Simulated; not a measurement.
# O12Ba4Mo2Mn2, PBE +U: a self-consistent calculation at fixed positions

Program: an electronic-structure code (development build), plane waves with its own PAW datasets. The cell matches entry 7222334 of the Crystallography Open Database, at 1.008 times its volume per atom.

## Input

Lengths are in Å, energies in eV and positions fractional. Keys for the starting density, mixing and convergence are left out.

```yaml
crystal:
  lattice:
    - [4.10231393, 4.10231393, 8.20462785]
    - [8.20462785, 4.10231393, 4.10231393]
    - [4.10231393, 8.20462785, 4.10231393]
  atoms:
    - { symbol: O, position: [0.368, 0.896, 0.368] }
    - { symbol: O, position: [0.868, 0.396, 0.868] }
    - { symbol: O, position: [0.368, 0.368, 0.896] }
    - { symbol: O, position: [0.868, 0.868, 0.396] }
    - { symbol: O, position: [0.132, 0.604, 0.132] }
    - { symbol: O, position: [0.632, 0.104, 0.632] }
    - { symbol: O, position: [0.132, 0.132, 0.604] }
    - { symbol: O, position: [0.632, 0.632, 0.104] }
    - { symbol: O, position: [0.396, 0.868, 0.868] }
    - { symbol: O, position: [0.896, 0.368, 0.368] }
    - { symbol: O, position: [0.104, 0.632, 0.632] }
    - { symbol: O, position: [0.604, 0.132, 0.132] }
    - { symbol: Ba, position: [0.125, 0.125, 0.125] }
    - { symbol: Ba, position: [0.625, 0.625, 0.625] }
    - { symbol: Ba, position: [0.375, 0.375, 0.375] }
    - { symbol: Ba, position: [0.875, 0.875, 0.875] }
    - { symbol: Mo, position: [0.25, 0.25, 0.25], spin: 2.0 }
    - { symbol: Mo, position: [0.75, 0.75, 0.75], spin: -2.0 }
    - { symbol: Mn, position: [0.0, 0.0, 0.0], spin: 4.5 }
    - { symbol: Mn, position: [0.5, 0.5, 0.5], spin: -4.5 }
kpoints:
  mp_grid: { grid: [4, 4, 4], shift: [0.0, 0.0, 0.0] }
magnetization:
  spin_polarized: true
scf:
  occupations: { method: methfessel_paxton, width: 0.1709 }
hamiltonian:
  pseudopotentials: { kind: paw }
  xc: pbe
  hubbard:
    projectors: all-electron-ortho-atomic
    sites:
      - { species: Mn, l: d, u_eff: 2.2 }
      - { species: Mo, l: d, u_eff: 3.45 }
basis:
  ecutwfc: 420
```

## Result

- Free energy: -48325.2721 eV per cell, -2416.2636 eV per atom (its zero depends on the PAW datasets)
- Energy extrapolated to zero smearing: -48325.2721 eV per cell
- Valence electrons: 170
- k-points at the start of the run: 13
- Spin: collinear
- Total spin moment of the cell: about 0.0 μB

Electrons near each atom are the smooth valence density's integral over a sphere (radii in Å: O 0.95, Ba 1.40, Mo 1.40, Mn 1.40). The spheres may overlap, only waves up to 11 Å⁻¹ are summed, and the values aren't ionic charges. The spin moments are the program's own, from other spheres that don't overlap.

| Atom | Electrons | Spin moment, μB |
|---|---|---|
| O 1 | 5.71 | -0.02 |
| O 2 | 5.71 | 0.02 |
| O 3 | 5.71 | -0.02 |
| O 4 | 5.71 | 0.02 |
| O 5 | 5.71 | 0.02 |
| O 6 | 5.71 | -0.02 |
| O 7 | 5.71 | 0.02 |
| O 8 | 5.71 | -0.02 |
| O 9 | 5.71 | 0.02 |
| O 10 | 5.71 | -0.02 |
| O 11 | 5.71 | -0.02 |
| O 12 | 5.71 | 0.02 |
| Ba 13 | 7.39 | 0.00 |
| Ba 14 | 7.39 | 0.00 |
| Ba 15 | 7.39 | 0.00 |
| Ba 16 | 7.39 | 0.00 |
| Mo 17 | 13.60 | 0.00 |
| Mo 18 | 13.60 | 0.00 |
| Mn 19 | 14.22 | 4.13 |
| Mn 20 | 14.22 | -4.13 |

Long-wave Fourier components of the smooth valence density, as its integral over the cell times exp(-iG·r), in electrons:

| h k l | d, Å | Re | Im |
|---|---|---|---|
| 2 2 2 | 4.737 | -1.51 | 0.00 |
| 0 1 1 | 4.737 | -1.51 | 0.00 |
| 1 0 1 | 4.737 | -1.51 | 0.00 |
| 1 1 0 | 4.737 | -1.51 | 0.00 |
| 1 1 2 | 4.102 | 42.8 | 0.00 |
| 1 2 1 | 4.102 | 42.8 | 0.00 |
| 2 1 1 | 4.102 | 42.8 | 0.00 |
| 3 3 2 | 2.901 | 30.4 | 0.00 |
| 2 3 3 | 2.901 | 30.4 | 0.00 |
| 3 2 3 | 2.901 | 30.4 | 0.00 |
| 0 1 -1 | 2.901 | 30.4 | 0.00 |
| 1 0 -1 | 2.901 | 30.4 | 0.00 |
| 1 -1 0 | 2.901 | 30.4 | 0.00 |
| 3 3 4 | 2.474 | 7.65 | 0.00 |

This state isn't known to be the ground state.
